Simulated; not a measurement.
# BaNd2CoO5, PBE: a self-consistent calculation at fixed positions

Program: an electronic-structure code (development build), plane waves with its own PAW datasets. The cell is a slab in vacuum. It was generated, and needn't be a real material.

## Input

Lengths are in Å, energies in eV and positions fractional. Keys for the starting density, mixing and convergence are left out.

```yaml
crystal:
  lattice:
    - [6.846528, 0.0, 0.0]
    - [1.365761, 6.5061, 0.0]
    - [0.0, 0.0, 15.150921]
  atoms:
    - { symbol: Ba, position: [0.045655, 0.917352, 0.05245] }
    - { symbol: Nd, position: [0.641457, 0.681571, 0.028495] }
    - { symbol: Nd, position: [0.494724, 0.207278, 0.048875] }
    - { symbol: Co, position: [0.037766, 0.416932, 0.043618] }
    - { symbol: O, position: [0.18172, 0.253197, 0.136133] }
    - { symbol: O, position: [0.45134, 0.852412, 0.142331] }
    - { symbol: O, position: [0.356863, 0.524265, 0.049268] }
    - { symbol: O, position: [0.874705, 0.633086, 0.156966] }
    - { symbol: O, position: [0.759208, 0.309978, 0.058482] }
kpoints:
  mp_grid: { grid: [3, 3, 1], shift: [0.5, 0.0, 0.0] }
magnetization:
  spin_polarized: false
scf:
  occupations: { method: fermi_dirac }
  lower_state_search: "off"
hamiltonian:
  pseudopotentials: { kind: paw }
  xc: pbe
basis:
  ecutwfc: 420
```

## Result

- Free energy: -28569.9316 eV per cell, -3174.4368 eV per atom (its zero depends on the PAW datasets)
- Energy extrapolated to zero smearing: -28569.3284 eV per cell
- Valence electrons: 85
- k-points at the start of the run: 5
- Spin: not polarised

Electrons near each atom are the smooth valence density's integral over a sphere (radii in Å: Ba 1.40, Nd 1.40, Co 1.39, O 0.95). The spheres may overlap, only waves up to 11 Å⁻¹ are summed, and the values aren't ionic charges.

| Atom | Electrons |
|---|---|
| Ba 1 | 7.32 |
| Nd 2 | 11.59 |
| Nd 3 | 11.78 |
| Co 4 | 16.36 |
| O 5 | 5.43 |
| O 6 | 5.39 |
| O 7 | 5.56 |
| O 8 | 5.33 |
| O 9 | 5.61 |

Long-wave Fourier components of the smooth valence density, as its integral over the cell times exp(-iG·r), in electrons:

| h k l | d, Å | Re | Im |
|---|---|---|---|
| 0 0 1 | 15.151 | 73.1 | -32.6 |
| 0 0 2 | 7.575 | 45.6 | -48.8 |
| 1 0 0 | 6.700 | 1.64 | 0.95 |
| 0 1 0 | 6.506 | -17.4 | -6.02 |
| 1 0 1 | 6.128 | -0.47 | -0.13 |
| 1 0 -1 | 6.128 | 2.41 | 3.05 |
| 0 1 1 | 5.978 | -17.3 | -2.35 |
| 0 1 -1 | 5.978 | -15.2 | -11.7 |
| 1 1 0 | 5.236 | -19.4 | -8.04 |
| 0 0 3 | 5.050 | 19.7 | -45.6 |
| 1 0 2 | 5.019 | -2.43 | 0.79 |
| 1 0 -2 | 5.019 | 1.88 | 4.84 |
| 1 1 1 | 4.949 | -19.0 | 4.93 |
| 1 1 -1 | 4.949 | -9.62 | -16.1 |

This state isn't known to be the ground state.
